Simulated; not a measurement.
# B4COCl6, a composed functional: a self-consistent calculation at fixed positions

Program: an electronic-structure code (development build), plane waves with its own PAW datasets. The cell is a known structure type with other elements put in, at an estimated volume, with no exact symmetry. It was generated, and needn't be a real material.

## Input

Lengths are in Å, energies in eV and positions fractional. Keys for the starting density, mixing and convergence are left out.

```yaml
crystal:
  lattice:
    - [5.630696, 3.2522785, 2.74258246]
    - [-5.5449447, 3.35101707, 2.42784173]
    - [0.12838545, -6.6336503, 2.62384974]
  atoms:
    - { symbol: B, position: [0.282181, 0.273872, 0.264472] }
    - { symbol: B, position: [0.316735, 0.302219, 0.075541] }
    - { symbol: B, position: [0.049255, 0.304111, 0.303547] }
    - { symbol: B, position: [0.310119, 0.076441, 0.323313] }
    - { symbol: C, position: [0.50618, 0.499522, 0.503454] }
    - { symbol: O, position: [0.650389, 0.655644, 0.643979] }
    - { symbol: Cl, position: [0.107992, 0.128509, 0.794111] }
    - { symbol: Cl, position: [0.795729, 0.123702, 0.121398] }
    - { symbol: Cl, position: [0.120485, 0.808489, 0.129758] }
    - { symbol: Cl, position: [0.541178, 0.543009, 0.083539] }
    - { symbol: Cl, position: [0.079584, 0.539102, 0.545155] }
    - { symbol: Cl, position: [0.543259, 0.077083, 0.532115] }
kpoints:
  mp_grid: { grid: [3, 3, 3], shift: [0.0, 0.5, 0.0] }
magnetization:
  spin_polarized: false
scf:
  occupations: { method: cold, width: 0.0233 }
  lower_state_search: "off"
hamiltonian:
  pseudopotentials: { kind: paw }
  xc: { exchange: r2scan, correlation: pbe }
basis:
  ecutwfc: 500
```

## Result

- Free energy: -7953.7214 eV per cell, -662.8101 eV per atom (its zero depends on the PAW datasets)
- Energy extrapolated to zero smearing: -7953.7214 eV per cell
- Valence electrons: 64
- k-points at the start of the run: 14
- Spin: not polarised

Electrons near each atom are the smooth valence density's integral over a sphere (radii in Å: B 1.15, C 1.06, O 0.95, Cl 1.28). The spheres may overlap, only waves up to 11 Å⁻¹ are summed, and the values aren't ionic charges.

| Atom | Electrons |
|---|---|
| B 1 | 3.67 |
| B 2 | 3.12 |
| B 3 | 3.19 |
| B 4 | 3.22 |
| C 5 | 4.74 |
| O 6 | 5.98 |
| Cl 7 | 6.30 |
| Cl 8 | 6.42 |
| Cl 9 | 6.39 |
| Cl 10 | 6.26 |
| Cl 11 | 6.31 |
| Cl 12 | 6.27 |

Long-wave Fourier components of the smooth valence density, as its integral over the cell times exp(-iG·r), in electrons:

| h k l | d, Å | Re | Im |
|---|---|---|---|
| 1 0 0 | 6.198 | -2.29 | -4.80 |
| 0 0 1 | 6.149 | -3.09 | -6.30 |
| 0 1 0 | 5.947 | -2.04 | -5.95 |
| 0 1 -1 | 5.739 | 8.68 | 0.03 |
| 1 0 -1 | 5.653 | 8.85 | -0.96 |
| 1 -1 0 | 5.581 | 8.88 | 0.49 |
| 1 -1 1 | 4.249 | 6.40 | 4.01 |
| 1 1 -1 | 4.174 | 7.70 | 4.26 |
| 1 -1 -1 | 4.025 | 8.55 | -3.64 |
| 1 0 1 | 3.684 | 1.27 | -0.74 |
| 1 1 0 | 3.616 | 1.36 | -1.79 |
| 0 1 1 | 3.556 | 1.00 | -2.21 |
| 0 1 -2 | 3.423 | -14.1 | -1.54 |
| 2 -1 0 | 3.371 | -14.2 | 1.56 |

This state isn't known to be the ground state.
